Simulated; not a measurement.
# Bi4Se3, a composed functional: a self-consistent calculation at fixed positions

Program: an electronic-structure code (development build), plane waves with its own PAW datasets. The cell is a known structure type with other elements put in, at an estimated volume. It was generated, and needn't be a real material.

## Input

Lengths are in Å, energies in eV and positions fractional. Keys for the starting density, mixing and convergence are left out.

```yaml
crystal:
  lattice:
    - [2.15414, 3.731075, 0.0]
    - [-2.15414, 3.731075, 0.0]
    - [0.0, -2.487383, 13.561563]
  atoms:
    - { symbol: Bi, position: [0.142, 0.142, 0.426] }
    - { symbol: Bi, position: [0.858, 0.858, 0.574] }
    - { symbol: Bi, position: [0.287, 0.287, 0.861] }
    - { symbol: Bi, position: [0.713, 0.713, 0.139] }
    - { symbol: Se, position: [0.0, 0.0, 0.0] }
    - { symbol: Se, position: [0.426, 0.426, 0.278] }
    - { symbol: Se, position: [0.574, 0.574, 0.722] }
kpoints:
  mp_grid: { grid: [5, 5, 2], shift: [0.5, 0.5, 0.5] }
magnetization:
  spin_polarized: false
scf:
  occupations: { method: fermi_dirac }
  lower_state_search: "off"
hamiltonian:
  pseudopotentials: { kind: paw }
  xc: { exchange: r2scan, correlation: pbesol }
basis:
  ecutwfc: 500
```

## Result

- Free energy: -66156.4597 eV per cell, -9450.9228 eV per atom (its zero depends on the PAW datasets)
- Energy extrapolated to zero smearing: -66156.4309 eV per cell
- Valence electrons: 108
- k-points at the start of the run: 15
- Spin: not polarised

Electrons near each atom are the smooth valence density's integral over a sphere (radii in Å: Bi 1.40, Se 1.40). The spheres may overlap, only waves up to 11 Å⁻¹ are summed, and the values aren't ionic charges.

| Atom | Electrons |
|---|---|
| Bi 1 | 12.74 |
| Bi 2 | 12.74 |
| Bi 3 | 12.56 |
| Bi 4 | 12.56 |
| Se 5 | 14.94 |
| Se 6 | 14.86 |
| Se 7 | 14.86 |

Long-wave Fourier components of the smooth valence density, as its integral over the cell times exp(-iG·r), in electrons:

| h k l | d, Å | Re | Im |
|---|---|---|---|
| 0 0 1 | 13.562 | 2.83 | 0.00 |
| 0 0 2 | 6.781 | -1.90 | 0.00 |
| 0 0 3 | 4.521 | 4.04 | 0.00 |
| 1 0 0 | 3.716 | -1.97 | 0.00 |
| 1 1 -1 | 3.716 | -1.96 | 0.00 |
| 0 1 0 | 3.716 | -1.97 | 0.00 |
| 1 0 -1 | 3.670 | 5.94 | 0.00 |
| 0 1 -1 | 3.670 | 5.94 | 0.00 |
| 1 1 0 | 3.670 | 5.94 | 0.00 |
| 1 0 1 | 3.503 | -0.70 | 0.00 |
| 0 1 1 | 3.503 | -0.70 | 0.00 |
| 1 1 -2 | 3.503 | -0.69 | 0.00 |
| 1 0 -2 | 3.392 | 7.25 | 0.00 |
| 0 1 -2 | 3.392 | 7.25 | 0.00 |

This state isn't known to be the ground state.
